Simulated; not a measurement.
# K3AlF6, revPBE: a self-consistent calculation at fixed positions

Program: an electronic-structure code (development build), plane waves with its own PAW datasets. The cell is a known structure type with other elements put in, at an estimated volume. It was generated, and needn't be a real material.

## Input

Lengths are in Å, energies in eV and positions fractional. Keys for the starting density, mixing and convergence are left out.

```yaml
crystal:
  lattice:
    - [0.0, 4.506867, 4.506867]
    - [4.506867, 0.0, 4.506867]
    - [4.506867, 4.506867, 0.0]
  atoms:
    - { symbol: K, position: [0.25, 0.25, 0.25] }
    - { symbol: K, position: [0.75, 0.75, 0.75] }
    - { symbol: K, position: [0.0, 0.0, 0.0] }
    - { symbol: Al, position: [0.5, 0.5, 0.5] }
    - { symbol: F, position: [0.3076, 0.6924, 0.3076] }
    - { symbol: F, position: [0.3076, 0.6924, 0.6924] }
    - { symbol: F, position: [0.6924, 0.3076, 0.6924] }
    - { symbol: F, position: [0.6924, 0.3076, 0.3076] }
    - { symbol: F, position: [0.3076, 0.3076, 0.6924] }
    - { symbol: F, position: [0.6924, 0.6924, 0.3076] }
kpoints:
  mp_grid: { grid: [4, 4, 4], shift: [0.0, 0.0, 0.0] }
magnetization:
  spin_polarized: false
scf:
  occupations: { method: methfessel_paxton, width: 0.0156 }
  lower_state_search: "off"
hamiltonian:
  pseudopotentials: { kind: paw }
  xc: revpbe
basis:
  ecutwfc: 420
```

## Result

- Free energy: -10035.0864 eV per cell, -1003.5086 eV per atom (its zero depends on the PAW datasets)
- Energy extrapolated to zero smearing: -10035.0864 eV per cell
- Valence electrons: 72
- k-points at the start of the run: 8
- Spin: not polarised

Electrons near each atom are the smooth valence density's integral over a sphere (radii in Å: K 1.40, Al 1.40, F 0.96). The spheres may overlap, only waves up to 11 Å⁻¹ are summed, and the values aren't ionic charges.

| Atom | Electrons |
|---|---|
| K 1 | 7.77 |
| K 2 | 7.77 |
| K 3 | 7.82 |
| Al 4 | 6.20 |
| F 5 | 6.79 |
| F 6 | 6.79 |
| F 7 | 6.79 |
| F 8 | 6.79 |
| F 9 | 6.79 |
| F 10 | 6.79 |

Long-wave Fourier components of the smooth valence density, as its integral over the cell times exp(-iG·r), in electrons:

| h k l | d, Å | Re | Im |
|---|---|---|---|
| 0 1 0 | 5.204 | -8.54 | 0.00 |
| 1 0 0 | 5.204 | -8.54 | 0.00 |
| 1 1 1 | 5.204 | -8.54 | 0.00 |
| 0 0 1 | 5.204 | -8.54 | 0.00 |
| 0 1 1 | 4.507 | 10.8 | 0.00 |
| 1 0 1 | 4.507 | 10.8 | 0.00 |
| 1 1 0 | 4.507 | 10.8 | 0.00 |
| 1 1 2 | 3.187 | 10.7 | 0.00 |
| 1 2 1 | 3.187 | 10.7 | 0.00 |
| 1 -1 0 | 3.187 | 10.7 | 0.00 |
| 2 1 1 | 3.187 | 10.7 | 0.00 |
| 0 1 -1 | 3.187 | 10.7 | 0.00 |
| 1 0 -1 | 3.187 | 10.7 | 0.00 |
| 0 1 2 | 2.718 | 6.25 | 0.00 |

This state isn't known to be the ground state.
